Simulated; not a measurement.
# Ru2TbSn2, a composed functional: a self-consistent calculation at fixed positions

Program: an electronic-structure code (development build), plane waves with its own PAW datasets. The cell is a known structure type with other elements put in, then strained and with its atoms displaced. It was generated, and needn't be a real material.

## Input

Lengths are in Å, energies in eV and positions fractional. Keys for the starting density, mixing and convergence are left out.

```yaml
crystal:
  lattice:
    - [0.006729, 4.364951, 0.002845]
    - [4.323163, 0.006729, 0.002181]
    - [2.162394, 2.18251, -5.07992]
  atoms:
    - { symbol: Ru, position: [0.750146, 0.242788, 0.506853] }
    - { symbol: Ru, position: [0.255035, 0.727532, 0.497697] }
    - { symbol: Tb, position: [0.997738, 0.011117, 0.987129] }
    - { symbol: Sn, position: [0.379548, 0.374289, 0.248275] }
    - { symbol: Sn, position: [0.640407, 0.598099, 0.738757] }
kpoints:
  mp_grid: { grid: [5, 5, 4], shift: [0.5, 0.5, 0.0] }
magnetization:
  spin_polarized: false
scf:
  occupations: { method: fermi_dirac }
  lower_state_search: "off"
hamiltonian:
  pseudopotentials: { kind: paw }
  xc: { exchange: { slater: 0.24, b88: 0.76 }, correlation: pbe }
basis:
  ecutwfc: 420
```

## Result

- Free energy: -33577.0698 eV per cell, -6715.4140 eV per atom (its zero depends on the PAW datasets)
- Energy extrapolated to zero smearing: -33576.6094 eV per cell
- Valence electrons: 79
- k-points at the start of the run: 51
- Spin: not polarised

Electrons near each atom are the smooth valence density's integral over a sphere (radii in Å: Ru 1.40, Tb 1.40, Sn 1.40). The spheres may overlap, only waves up to 11 Å⁻¹ are summed, and the values aren't ionic charges.

| Atom | Electrons |
|---|---|
| Ru 1 | 15.44 |
| Ru 2 | 15.42 |
| Tb 3 | 16.83 |
| Sn 4 | 12.85 |
| Sn 5 | 12.97 |

Long-wave Fourier components of the smooth valence density, as its integral over the cell times exp(-iG·r), in electrons:

| h k l | d, Å | Re | Im |
|---|---|---|---|
| 0 0 1 | 5.082 | -11.9 | 1.62 |
| 1 0 0 | 4.013 | -0.08 | 1.07 |
| 1 0 1 | 4.009 | -0.68 | 1.66 |
| 0 1 0 | 3.980 | -2.46 | -2.42 |
| 0 1 1 | 3.977 | 3.41 | -1.30 |
| 1 1 1 | 3.076 | 8.69 | 0.13 |
| 1 -1 0 | 3.067 | 8.50 | 0.70 |
| 1 0 -1 | 2.678 | 22.3 | -1.84 |
| 1 0 2 | 2.675 | 21.8 | 2.02 |
| 0 1 -1 | 2.668 | 20.5 | -1.10 |
| 0 1 2 | 2.666 | 20.2 | 2.80 |
| 1 1 0 | 2.634 | 28.0 | 0.74 |
| 1 1 2 | 2.630 | 25.6 | 1.75 |
| 1 -1 -1 | 2.626 | 25.1 | -1.15 |

This state isn't known to be the ground state.
